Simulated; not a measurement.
# Cl12Mo4, PBE: a self-consistent calculation at fixed positions

Program: an electronic-structure code (development build), plane waves with its own PAW datasets. The cell is disordered. It was generated, and needn't be a real material.

## Input

Lengths are in Å, energies in eV and positions fractional. Keys for the starting density, mixing and convergence are left out.

```yaml
crystal:
  lattice:
    - [8.062955, 0.306613, 1.697604]
    - [-1.190184, 8.001372, -0.73065]
    - [0.922907, 0.450881, 6.346859]
  atoms:
    - { symbol: Cl, position: [0.345888, 0.836076, 0.5997] }
    - { symbol: Cl, position: [0.758573, 0.434497, 0.764848] }
    - { symbol: Cl, position: [0.966769, 0.640371, 0.940885] }
    - { symbol: Cl, position: [0.034814, 0.184525, 0.475627] }
    - { symbol: Mo, position: [0.644089, 0.132494, 0.51144] }
    - { symbol: Mo, position: [0.182158, 0.376771, 0.026417] }
    - { symbol: Cl, position: [0.413313, 0.096509, 0.012005] }
    - { symbol: Cl, position: [0.715877, 0.533221, 0.333316] }
    - { symbol: Cl, position: [0.100802, 0.520097, 0.510035] }
    - { symbol: Cl, position: [0.505919, 0.621433, 0.760217] }
    - { symbol: Mo, position: [0.883336, 0.814548, 0.565124] }
    - { symbol: Mo, position: [0.618181, 0.827756, 0.120921] }
    - { symbol: Cl, position: [0.005402, 0.959901, 0.086186] }
    - { symbol: Cl, position: [0.827477, 0.193654, 0.996901] }
    - { symbol: Cl, position: [0.383273, 0.380581, 0.516383] }
    - { symbol: Cl, position: [0.24773, 0.759557, 0.087121] }
kpoints:
  mp_grid: { grid: [3, 3, 3], shift: [0.5, 0.5, 0.0] }
magnetization:
  spin_polarized: false
scf:
  occupations: { method: fermi_dirac }
  lower_state_search: "off"
hamiltonian:
  pseudopotentials: { kind: paw }
  xc: pbe
basis:
  ecutwfc: 420
```

## Result

- Free energy: -32759.8490 eV per cell, -2047.4906 eV per atom (its zero depends on the PAW datasets)
- Energy extrapolated to zero smearing: -32759.2764 eV per cell
- Valence electrons: 140
- k-points at the start of the run: 14
- Spin: not polarised

Electrons near each atom are the smooth valence density's integral over a sphere (radii in Å: Cl 1.28, Mo 1.40). The spheres may overlap, only waves up to 11 Å⁻¹ are summed, and the values aren't ionic charges.

| Atom | Electrons |
|---|---|
| Cl 1 | 6.03 |
| Cl 2 | 6.04 |
| Cl 3 | 6.07 |
| Cl 4 | 6.04 |
| Mo 5 | 11.82 |
| Mo 6 | 11.82 |
| Cl 7 | 6.05 |
| Cl 8 | 6.06 |
| Cl 9 | 6.06 |
| Cl 10 | 6.04 |
| Mo 11 | 11.84 |
| Mo 12 | 11.84 |
| Cl 13 | 6.05 |
| Cl 14 | 6.02 |
| Cl 15 | 6.06 |
| Cl 16 | 6.04 |

Long-wave Fourier components of the smooth valence density, as the integral over the cell of the density times exp(-iG·r), in electrons:

| h k l | d, Å | Re | Im |
|---|---|---|---|
| 0 1 0 | 8.058 | -1.45 | 7.08 |
| 1 0 0 | 7.681 | 3.26 | 10.4 |
| 0 0 1 | 6.032 | 0.49 | 1.40 |
| 1 -1 0 | 5.921 | -0.98 | 10.9 |
| 1 0 1 | 5.814 | 0.98 | -12.4 |
| 1 1 0 | 5.258 | -10.1 | 9.71 |
| 1 -1 1 | 4.923 | 6.57 | 5.05 |
| 0 1 1 | 4.835 | -0.28 | -4.59 |
| 0 1 -1 | 4.822 | -0.35 | 11.3 |
| 1 1 1 | 4.532 | -10.9 | -5.32 |
| 1 0 -1 | 4.107 | 3.85 | -10.7 |
| 0 2 0 | 4.029 | -8.67 | 6.76 |
| 2 0 1 | 3.905 | -19.5 | -0.56 |
| 2 0 0 | 3.841 | -2.81 | -5.98 |

This state isn't known to be the ground state.
